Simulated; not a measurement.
# La3In, revPBE: a self-consistent calculation at fixed positions

Program: an electronic-structure code (development build), plane waves with its own PAW datasets. The cell is a known structure type with other elements put in, at an estimated volume, with no exact symmetry. It was generated, and needn't be a real material.

## Input

Lengths are in Å, energies in eV and positions fractional. Keys for the starting density, mixing and convergence are left out.

```yaml
crystal:
  lattice:
    - [5.01335938, 0.04902553, 0.00016319]
    - [0.04902553, 5.00551052, -0.02285503]
    - [0.00016319, -0.02285503, 4.9558412]
  atoms:
    - { symbol: La, position: [0.963531, 0.489332, 0.53497] }
    - { symbol: La, position: [0.481238, 0.98159, 0.490577] }
    - { symbol: La, position: [0.483001, 0.462442, 0.971124] }
    - { symbol: In, position: [0.015746, 0.984528, 0.042565] }
kpoints:
  mp_grid: { grid: [4, 4, 4], shift: [0.0, 0.5, 0.5] }
magnetization:
  spin_polarized: false
scf:
  occupations: { method: fermi_dirac }
  lower_state_search: "off"
hamiltonian:
  pseudopotentials: { kind: paw }
  xc: revpbe
basis:
  ecutwfc: 420
```

## Result

- Free energy: -24375.7043 eV per cell, -6093.9261 eV per atom (its zero depends on the PAW datasets)
- Energy extrapolated to zero smearing: -24375.6275 eV per cell
- Valence electrons: 46
- k-points at the start of the run: 32
- Spin: not polarised

Electrons near each atom are the smooth valence density's integral over a sphere (radii in Å: La 1.40, In 1.40). The spheres may overlap, only waves up to 11 Å⁻¹ are summed, and the values aren't ionic charges.

| Atom | Electrons |
|---|---|
| La 1 | 8.34 |
| La 2 | 8.34 |
| La 3 | 8.35 |
| In 4 | 11.52 |

Long-wave Fourier components of the smooth valence density, as its integral over the cell times exp(-iG·r), in electrons:

| h k l | d, Å | Re | Im |
|---|---|---|---|
| 1 0 0 | 5.013 | 2.98 | -1.03 |
| 0 1 0 | 5.005 | 3.27 | -0.35 |
| 0 0 1 | 4.956 | 2.83 | -0.28 |
| 1 1 0 | 3.577 | 3.64 | -0.99 |
| 0 1 -1 | 3.538 | 2.82 | 3.98 |
| 1 0 1 | 3.525 | 3.13 | -3.71 |
| 1 0 -1 | 3.524 | 3.97 | -0.06 |
| 1 -1 0 | 3.507 | 3.47 | -3.15 |
| 0 1 1 | 3.505 | 3.92 | -5.14 |
| 1 1 -1 | 2.909 | 17.7 | 5.01 |
| 1 1 1 | 2.892 | 17.4 | 1.26 |
| 1 -1 1 | 2.872 | 17.4 | -3.01 |
| 1 -1 -1 | 2.854 | 17.5 | 0.54 |
| 2 0 0 | 2.506 | 14.0 | 1.20 |

This state isn't known to be the ground state.
